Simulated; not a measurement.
# Sr2Cl2F2, PBE: a self-consistent calculation at fixed positions

Program: an electronic-structure code (development build), plane waves with its own PAW datasets. The cell is a known structure type with other elements put in, then strained and with its atoms displaced. It was generated, and needn't be a real material.

## Input

Lengths are in Å, energies in eV and positions fractional. Keys for the starting density, mixing and convergence are left out.

```yaml
crystal:
  lattice:
    - [4.214968, 0.132542, 0.074607]
    - [0.132542, 4.239596, 0.033419]
    - [0.123147, 0.055163, 7.231343]
  atoms:
    - { symbol: Sr, position: [0.255747, 0.262036, 0.183715] }
    - { symbol: Sr, position: [0.744869, 0.753583, 0.806972] }
    - { symbol: Cl, position: [0.254798, 0.239382, 0.653214] }
    - { symbol: Cl, position: [0.74406, 0.745039, 0.354126] }
    - { symbol: F, position: [0.751527, 0.23643, 0.001959] }
    - { symbol: F, position: [0.246958, 0.736905, 0.991732] }
kpoints:
  mp_grid: { grid: [4, 4, 3], shift: [0.0, 0.5, 0.5] }
magnetization:
  spin_polarized: false
scf:
  occupations: { method: fermi_dirac }
  lower_state_search: "off"
hamiltonian:
  pseudopotentials: { kind: paw }
  xc: pbe
basis:
  ecutwfc: 420
```

## Result

- Free energy: -10877.9554 eV per cell, -1812.9926 eV per atom (its zero depends on the PAW datasets)
- Energy extrapolated to zero smearing: -10877.9554 eV per cell
- Valence electrons: 48
- k-points at the start of the run: 24
- Spin: not polarised

Electrons near each atom are the smooth valence density's integral over a sphere (radii in Å: Sr 1.40, Cl 1.28, F 0.96). The spheres may overlap, only waves up to 11 Å⁻¹ are summed, and the values aren't ionic charges.

| Atom | Electrons |
|---|---|
| Sr 1 | 7.98 |
| Sr 2 | 7.98 |
| Cl 3 | 6.23 |
| Cl 4 | 6.22 |
| F 5 | 6.72 |
| F 6 | 6.72 |

Long-wave Fourier components of the smooth valence density, as its integral over the cell times exp(-iG·r), in electrons:

| h k l | d, Å | Re | Im |
|---|---|---|---|
| 0 0 1 | 7.228 | 12.4 | 0.63 |
| 0 1 0 | 4.233 | -0.14 | 0.03 |
| 1 0 0 | 4.207 | -0.59 | 0.00 |
| 1 0 1 | 3.691 | -2.61 | -0.43 |
| 0 1 1 | 3.675 | -3.79 | 0.36 |
| 0 1 -1 | 3.631 | 3.37 | -1.32 |
| 0 0 2 | 3.614 | 1.31 | 0.14 |
| 1 0 -1 | 3.583 | 2.97 | -0.50 |
| 1 1 0 | 3.081 | -5.72 | 1.10 |
| 1 -1 0 | 2.895 | 4.75 | 0.97 |
| 1 1 1 | 2.871 | 11.8 | 1.35 |
| 1 1 -1 | 2.799 | 10.8 | 1.33 |
| 1 0 2 | 2.788 | -10.9 | -0.03 |
| 0 1 2 | 2.768 | -12.4 | -0.16 |

This state isn't known to be the ground state.
